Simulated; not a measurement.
# Cu2O6C2H4, PBE: a self-consistent calculation at fixed positions

Program: an electronic-structure code (development build), plane waves with its own PAW datasets. The cell comes from a database entry, at a slightly scaled volume.

## Input

Lengths are in Å, energies in eV and positions fractional. Keys for the starting density, mixing and convergence are left out.

```yaml
crystal:
  lattice:
    - [3.307516, 0.0, 0.0]
    - [0.0, 6.030069, 0.0]
    - [-1.505207, 0.0, 7.201864]
  atoms:
    - { symbol: Cu, position: [0.5, 0.5, 0.5] }
    - { symbol: Cu, position: [0.5, 0.0, 0.5] }
    - { symbol: O, position: [0.106, 0.75, 0.4409] }
    - { symbol: O, position: [0.894, 0.25, 0.5591] }
    - { symbol: O, position: [0.4246, 0.4397, 0.2293] }
    - { symbol: O, position: [0.5754, 0.9397, 0.7707] }
    - { symbol: O, position: [0.5754, 0.5603, 0.7707] }
    - { symbol: O, position: [0.4246, 0.0603, 0.2293] }
    - { symbol: C, position: [0.4161, 0.25, 0.1517] }
    - { symbol: C, position: [0.5839, 0.75, 0.8483] }
    - { symbol: H, position: [0.399762, 0.25, 0.002705] }
    - { symbol: H, position: [0.600238, 0.75, 0.997295] }
    - { symbol: H, position: [0.048, 0.75, 0.317] }
    - { symbol: H, position: [0.952, 0.25, 0.683] }
kpoints:
  mp_grid: { grid: [6, 3, 3], shift: [0.0, 0.5, 0.0] }
magnetization:
  spin_polarized: false
scf:
  occupations: { method: fermi_dirac }
  lower_state_search: "off"
hamiltonian:
  pseudopotentials: { kind: paw }
  xc: pbe
basis:
  ecutwfc: 420
```

## Result

- Free energy: -17215.9751 eV per cell, -1229.7125 eV per atom (its zero depends on the PAW datasets)
- Energy extrapolated to zero smearing: -17215.8546 eV per cell
- Valence electrons: 86
- k-points at the start of the run: 20
- Spin: not polarised

Electrons near each atom are the smooth valence density's integral over a sphere (radii in Å: Cu 1.40, O 0.95, C 1.06, H 0.66). The spheres may overlap, only waves up to 11 Å⁻¹ are summed, and the values aren't ionic charges.

| Atom | Electrons |
|---|---|
| Cu 1 | 18.79 |
| Cu 2 | 18.79 |
| O 3 | 5.90 |
| O 4 | 5.90 |
| O 5 | 5.92 |
| O 6 | 5.92 |
| O 7 | 5.92 |
| O 8 | 5.92 |
| C 9 | 5.44 |
| C 10 | 5.44 |
| H 11 | 0.88 |
| H 12 | 0.88 |
| H 13 | 1.28 |
| H 14 | 1.28 |

Long-wave Fourier components of the smooth valence density, as its integral over the cell times exp(-iG·r), in electrons:

| h k l | d, Å | Re | Im |
|---|---|---|---|
| 0 0 1 | 7.202 | -38.4 | 0.00 |
| 0 1 1 | 4.623 | -7.43 | 0.00 |
| 0 1 -1 | 4.623 | 7.43 | 0.00 |
| 0 0 2 | 3.601 | 18.6 | 0.00 |
| 1 0 0 | 3.238 | -43.0 | 0.00 |
| 1 0 -1 | 3.209 | 29.5 | 0.00 |
| 0 1 2 | 3.092 | -12.9 | 0.00 |
| 0 1 -2 | 3.092 | 12.9 | 0.00 |
| 0 2 0 | 3.015 | 26.6 | 0.00 |
| 1 1 0 | 2.852 | -0.04 | 0.00 |
| 1 -1 0 | 2.852 | 0.04 | 0.00 |
| 1 1 -1 | 2.833 | -18.9 | 0.00 |
| 1 -1 -1 | 2.833 | 18.9 | 0.00 |
| 0 2 1 | 2.781 | -21.4 | 0.00 |

This state isn't known to be the ground state.
